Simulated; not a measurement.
# Co3GdB2, a composed functional: a self-consistent calculation at fixed positions

Program: an electronic-structure code (development build), plane waves with its own PAW datasets. The cell is a known structure type with other elements put in, then strained and with its atoms displaced. It was generated, and needn't be a real material.

## Input

Lengths are in Å, energies in eV and positions fractional. Keys for the starting density, mixing and convergence are left out.

```yaml
crystal:
  lattice:
    - [5.152373, 0.042852, 0.040018]
    - [-2.539076, 4.380986, -0.030787]
    - [0.024243, -0.007539, 3.092637]
  atoms:
    - { symbol: Co, position: [0.511956, 0.047655, 0.50807] }
    - { symbol: Co, position: [0.488658, 0.482442, 0.454363] }
    - { symbol: Co, position: [0.004693, 0.484373, 0.54777] }
    - { symbol: Gd, position: [0.936092, 0.914186, 0.106854] }
    - { symbol: B, position: [0.333371, 0.668661, 0.021227] }
    - { symbol: B, position: [0.651379, 0.383247, 0.970146] }
kpoints:
  mp_grid: { grid: [4, 4, 6], shift: [0.5, 0.5, 0.0] }
magnetization:
  spin_polarized: false
scf:
  occupations: { method: fermi_dirac }
  lower_state_search: "off"
hamiltonian:
  pseudopotentials: { kind: paw }
  xc: { exchange: rpbe, correlation: lyp }
basis:
  ecutwfc: 420
```

## Result

- Free energy: -25036.5994 eV per cell, -4172.7666 eV per atom (its zero depends on the PAW datasets)
- Energy extrapolated to zero smearing: -25036.3414 eV per cell
- Valence electrons: 75
- k-points at the start of the run: 48
- Spin: not polarised

Electrons near each atom are the smooth valence density's integral over a sphere (radii in Å: Co 1.39, Gd 1.40, B 1.15). The spheres may overlap, only waves up to 11 Å⁻¹ are summed, and the values aren't ionic charges.

| Atom | Electrons |
|---|---|
| Co 1 | 17.07 |
| Co 2 | 17.60 |
| Co 3 | 17.11 |
| Gd 4 | 16.16 |
| B 5 | 2.85 |
| B 6 | 3.21 |

Long-wave Fourier components of the smooth valence density, as its integral over the cell times exp(-iG·r), in electrons:

| h k l | d, Å | Re | Im |
|---|---|---|---|
| 1 0 0 | 4.479 | -4.33 | 4.92 |
| 1 -1 0 | 4.414 | -2.01 | -4.17 |
| 0 1 0 | 4.402 | -6.08 | 0.08 |
| 0 0 1 | 3.092 | -26.0 | -5.87 |
| 2 -1 0 | 2.576 | -0.90 | 6.13 |
| 1 1 0 | 2.568 | -3.60 | 12.6 |
| 1 0 1 | 2.558 | 18.7 | 3.87 |
| 1 -1 1 | 2.552 | 16.6 | -12.3 |
| 0 1 -1 | 2.536 | 12.4 | 13.9 |
| 1 0 -1 | 2.532 | 15.1 | 2.02 |
| 1 -2 0 | 2.532 | -1.44 | -11.4 |
| 0 1 1 | 2.524 | 18.9 | 5.01 |
| 1 -1 -1 | 2.514 | 18.1 | 13.1 |
| 2 0 0 | 2.240 | 35.9 | 4.65 |

This state isn't known to be the ground state.
